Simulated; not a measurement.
# C2As2Ge2, r2SCAN: a self-consistent calculation at fixed positions

Program: an electronic-structure code (development build), plane waves with its own PAW datasets. The cell is a known structure type with other elements put in, then strained and with its atoms displaced. It was generated, and needn't be a real material.

## Input

Lengths are in Å, energies in eV and positions fractional. Keys for the starting density, mixing and convergence are left out.

```yaml
crystal:
  lattice:
    - [3.404699, 0.034791, -0.013434]
    - [-1.67222, 2.93696, 0.016204]
    - [-0.042054, 0.034295, 10.620146]
  atoms:
    - { symbol: C, position: [0.344923, 0.691094, 0.005908] }
    - { symbol: C, position: [0.692891, 0.385758, 0.493178] }
    - { symbol: As, position: [0.339511, 0.70952, 0.663444] }
    - { symbol: As, position: [0.656903, 0.335989, 0.164595] }
    - { symbol: Ge, position: [0.940445, 0.999949, 0.273952] }
    - { symbol: Ge, position: [0.034118, 0.98075, 0.776787] }
kpoints:
  mp_grid: { grid: [6, 6, 2], shift: [0.0, 0.5, 0.0] }
magnetization:
  spin_polarized: false
scf:
  occupations: { method: fermi_dirac, width: 0.0847 }
  lower_state_search: "off"
hamiltonian:
  pseudopotentials: { kind: paw }
  xc: r2scan
basis:
  ecutwfc: 500
```

## Result

- Free energy: -18823.6439 eV per cell, -3137.2740 eV per atom (its zero depends on the PAW datasets)
- Energy extrapolated to zero smearing: -18823.6141 eV per cell
- Valence electrons: 66
- k-points at the start of the run: 36
- Spin: not polarised

Electrons near each atom are the smooth valence density's integral over a sphere (radii in Å: C 1.06, As 1.40, Ge 1.40). The spheres may overlap, only waves up to 11 Å⁻¹ are summed, and the values aren't ionic charges.

| Atom | Electrons |
|---|---|
| C 1 | 3.02 |
| C 2 | 2.99 |
| As 3 | 14.45 |
| As 4 | 14.46 |
| Ge 5 | 13.28 |
| Ge 6 | 13.27 |

Long-wave Fourier components of the smooth valence density, as its integral over the cell times exp(-iG·r), in electrons:

| h k l | d, Å | Re | Im |
|---|---|---|---|
| 0 0 1 | 10.620 | 0.15 | -0.39 |
| 0 0 2 | 5.310 | -28.5 | -15.1 |
| 0 0 3 | 3.540 | -0.49 | -0.10 |
| 1 0 0 | 2.976 | 5.55 | 1.57 |
| 0 1 0 | 2.954 | 9.09 | 2.84 |
| 1 -1 0 | 2.924 | 4.89 | -1.60 |
| 1 0 -1 | 2.868 | -19.7 | 3.30 |
| 1 0 1 | 2.863 | 19.2 | 4.60 |
| 0 1 1 | 2.851 | -16.7 | -3.47 |
| 0 1 -1 | 2.841 | 16.0 | -7.88 |
| 1 -1 -1 | 2.826 | 8.22 | -3.64 |
| 1 -1 1 | 2.812 | -6.15 | -7.46 |
| 0 0 4 | 2.655 | 7.83 | 4.96 |
| 1 0 -2 | 2.600 | -12.2 | -15.1 |

This state isn't known to be the ground state.
